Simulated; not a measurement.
# F6PtMn, a composed functional: a self-consistent calculation at fixed positions

Program: an electronic-structure code (development build), plane waves with its own PAW datasets. The cell is a slab in vacuum. It was generated, and needn't be a real material.

## Input

Lengths are in Å, energies in eV and positions fractional. Keys for the starting density, mixing and convergence are left out.

```yaml
crystal:
  lattice:
    - [4.864685, 0.0, 0.0]
    - [-0.120607, -5.415228, 0.0]
    - [0.0, 0.0, 12.465163]
  atoms:
    - { symbol: F, position: [0.954038, 0.501235, 0.176756] }
    - { symbol: F, position: [0.471508, 0.405604, 0.240103] }
    - { symbol: F, position: [0.528965, 0.659608, 0.06525] }
    - { symbol: F, position: [0.361144, 0.894013, 0.234414] }
    - { symbol: F, position: [0.811985, 0.994443, 0.178151] }
    - { symbol: F, position: [0.248097, 0.175442, 0.055374] }
    - { symbol: Pt, position: [0.666289, 0.69353, 0.208329] }
    - { symbol: Mn, position: [0.145523, 0.182837, 0.212208] }
kpoints:
  mp_grid: { grid: [4, 4, 1], shift: [0.5, 0.5, 0.0] }
magnetization:
  spin_polarized: false
scf:
  occupations: { method: gaussian, width: 0.1031 }
  lower_state_search: "off"
hamiltonian:
  pseudopotentials: { kind: paw }
  xc: { exchange: { b88: 0.82, rpbe: 0.18 }, correlation: pbe }
basis:
  ecutwfc: 420
```

## Result

- Free energy: -21314.1262 eV per cell, -2664.2658 eV per atom (its zero depends on the PAW datasets)
- Energy extrapolated to zero smearing: -21314.0788 eV per cell
- Valence electrons: 75
- k-points at the start of the run: 8
- Spin: not polarised

Electrons near each atom are the smooth valence density's integral over a sphere (radii in Å: F 0.96, Pt 1.40, Mn 1.40). The spheres may overlap, only waves up to 11 Å⁻¹ are summed, and the values aren't ionic charges.

| Atom | Electrons |
|---|---|
| F 1 | 6.81 |
| F 2 | 6.80 |
| F 3 | 6.64 |
| F 4 | 6.80 |
| F 5 | 6.83 |
| F 6 | 6.55 |
| Pt 7 | 18.20 |
| Mn 8 | 14.61 |

Long-wave Fourier components of the smooth valence density, as its integral over the cell times exp(-iG·r), in electrons:

| h k l | d, Å | Re | Im |
|---|---|---|---|
| 0 0 1 | 12.465 | 28.2 | -61.9 |
| 0 0 2 | 6.233 | -36.7 | -35.6 |
| 0 1 0 | 5.415 | -0.74 | 2.51 |
| 0 1 1 | 4.967 | 2.34 | 1.04 |
| 0 1 -1 | 4.967 | -3.08 | 0.06 |
| 1 0 0 | 4.864 | -7.72 | -1.22 |
| 1 0 1 | 4.531 | -1.36 | 3.29 |
| 1 0 -1 | 4.531 | -3.97 | -6.01 |
| 0 0 3 | 4.155 | -26.9 | 21.7 |
| 0 1 2 | 4.088 | 1.69 | -1.88 |
| 0 1 -2 | 4.088 | -2.12 | -2.74 |
| 1 0 2 | 3.834 | 2.91 | -4.90 |
| 1 0 -2 | 3.834 | -2.75 | -3.45 |
| 1 -1 0 | 3.659 | 28.9 | 6.43 |

This state isn't known to be the ground state.
